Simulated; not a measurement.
# Ge4S4, a composed functional: a self-consistent calculation at fixed positions

Program: an electronic-structure code (development build), plane waves with its own PAW datasets. The cell is a known structure type with other elements put in, at an estimated volume, with no exact symmetry. It was generated, and needn't be a real material.

## Input

Lengths are in Å, energies in eV and positions fractional. Keys for the starting density, mixing and convergence are left out.

```yaml
crystal:
  lattice:
    - [4.28856275, -0.00096371, 0.00078339]
    - [-0.00084049, 3.73701214, 0.00015027]
    - [0.00193043, 0.00042275, 10.56240219]
  atoms:
    - { symbol: Ge, position: [0.118599, 0.266967, 0.878054] }
    - { symbol: Ge, position: [0.418863, 0.215148, 0.367639] }
    - { symbol: Ge, position: [0.603932, 0.758435, 0.616549] }
    - { symbol: Ge, position: [0.883482, 0.743346, 0.112069] }
    - { symbol: S, position: [0.506082, 0.229362, 0.139767] }
    - { symbol: S, position: [0.99671, 0.211001, 0.648989] }
    - { symbol: S, position: [0.015739, 0.802693, 0.363172] }
    - { symbol: S, position: [0.511493, 0.704318, 0.847169] }
kpoints:
  mp_grid: { grid: [4, 5, 2], shift: [0.5, 0.5, 0.5] }
magnetization:
  spin_polarized: false
scf:
  occupations: { method: methfessel_paxton, width: 0.0284 }
  lower_state_search: "off"
hamiltonian:
  pseudopotentials: { kind: paw }
  xc: { exchange: b88, correlation: lda }
basis:
  ecutwfc: 420
```

## Result

- Free energy: -21054.1023 eV per cell, -2631.7628 eV per atom (its zero depends on the PAW datasets)
- Energy extrapolated to zero smearing: -21054.1023 eV per cell
- Valence electrons: 80
- k-points at the start of the run: 20
- Spin: not polarised

Electrons near each atom are the smooth valence density's integral over a sphere (radii in Å: Ge 1.40, S 1.32). The spheres may overlap, only waves up to 11 Å⁻¹ are summed, and the values aren't ionic charges.

| Atom | Electrons |
|---|---|
| Ge 1 | 12.67 |
| Ge 2 | 12.72 |
| Ge 3 | 12.64 |
| Ge 4 | 12.59 |
| S 5 | 5.39 |
| S 6 | 5.35 |
| S 7 | 5.31 |
| S 8 | 5.37 |

Long-wave Fourier components of the smooth valence density, as its integral over the cell times exp(-iG·r), in electrons:

| h k l | d, Å | Re | Im |
|---|---|---|---|
| 0 0 1 | 10.562 | 0.66 | 0.22 |
| 0 0 2 | 5.281 | -1.82 | 0.18 |
| 1 0 0 | 4.289 | -2.08 | 1.34 |
| 1 0 1 | 3.974 | 16.7 | 0.87 |
| 1 0 -1 | 3.973 | 14.7 | -2.23 |
| 0 1 0 | 3.737 | 2.77 | 0.05 |
| 0 1 1 | 3.523 | -5.20 | -3.91 |
| 0 1 -1 | 3.523 | -3.75 | 2.21 |
| 0 0 3 | 3.521 | 1.98 | -0.43 |
| 1 0 2 | 3.330 | 26.5 | 1.26 |
| 1 0 -2 | 3.329 | -23.1 | 2.42 |
| 0 1 2 | 3.051 | 27.6 | 3.23 |
| 0 1 -2 | 3.050 | -28.4 | 2.97 |
| 1 -1 0 | 2.818 | 20.7 | -1.06 |

This state isn't known to be the ground state.
